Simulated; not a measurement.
# Br2N2Hf2, a composed functional: a self-consistent calculation at fixed positions

Program: an electronic-structure code (development build), plane waves with its own PAW datasets. The cell matches entry 1532008 of the Crystallography Open Database, at 0.975 times its volume per atom.

## Input

Lengths are in Å, energies in eV and positions fractional. Keys for the starting density, mixing and convergence are left out.

```yaml
crystal:
  lattice:
    - [4.081503, 0.0, 0.0]
    - [0.0, 3.530627, 0.0]
    - [0.0, 0.0, 8.570512]
  atoms:
    - { symbol: Br, position: [0.25, 0.25, 0.3393] }
    - { symbol: Br, position: [0.75, 0.75, 0.6607] }
    - { symbol: "N", position: [0.25, 0.25, 0.959] }
    - { symbol: "N", position: [0.75, 0.75, 0.041] }
    - { symbol: Hf, position: [0.25, 0.75, 0.1] }
    - { symbol: Hf, position: [0.75, 0.25, 0.9] }
kpoints:
  mp_grid: { grid: [5, 5, 2], shift: [0.0, 0.0, 0.0] }
magnetization:
  spin_polarized: false
scf:
  occupations: { method: fermi_dirac, width: 0.0197 }
  lower_state_search: "off"
hamiltonian:
  pseudopotentials: { kind: paw }
  xc: { exchange: { rpbe: 0.18, rpw86: 0.82 }, correlation: lyp }
basis:
  ecutwfc: 420
```

## Result

- Free energy: -37952.8136 eV per cell, -6325.4689 eV per atom (its zero depends on the PAW datasets)
- Energy extrapolated to zero smearing: -37952.8136 eV per cell
- Valence electrons: 76
- k-points at the start of the run: 18
- Spin: not polarised

Electrons near each atom are the smooth valence density's integral over a sphere (radii in Å: Br 1.40, N 1.02, Hf 1.40). The spheres may overlap, only waves up to 11 Å⁻¹ are summed, and the values aren't ionic charges.

| Atom | Electrons |
|---|---|
| Br 1 | 6.15 |
| Br 2 | 6.15 |
| N 3 | 5.16 |
| N 4 | 5.16 |
| Hf 5 | 24.31 |
| Hf 6 | 24.31 |

Long-wave Fourier components of the smooth valence density, as its integral over the cell times exp(-iG·r), in electrons:

| h k l | d, Å | Re | Im |
|---|---|---|---|
| 0 0 1 | 8.570 | 42.1 | 0.00 |
| 0 0 2 | 4.285 | 16.4 | 0.00 |
| 1 0 1 | 3.685 | -27.3 | 0.00 |
| 1 0 -1 | 3.685 | 27.3 | 0.00 |
| 0 1 1 | 3.264 | 17.7 | 0.00 |
| 0 1 -1 | 3.264 | -17.7 | 0.00 |
| 1 0 2 | 2.955 | -24.3 | 0.00 |
| 1 0 -2 | 2.955 | 24.3 | 0.00 |
| 0 0 3 | 2.857 | -0.13 | 0.00 |
| 0 1 2 | 2.725 | 38.4 | 0.00 |
| 0 1 -2 | 2.725 | -38.4 | 0.00 |
| 1 1 0 | 2.670 | 21.0 | 0.00 |
| 1 -1 0 | 2.670 | -21.0 | 0.00 |
| 1 1 1 | 2.549 | 21.1 | 0.00 |

This state isn't known to be the ground state.
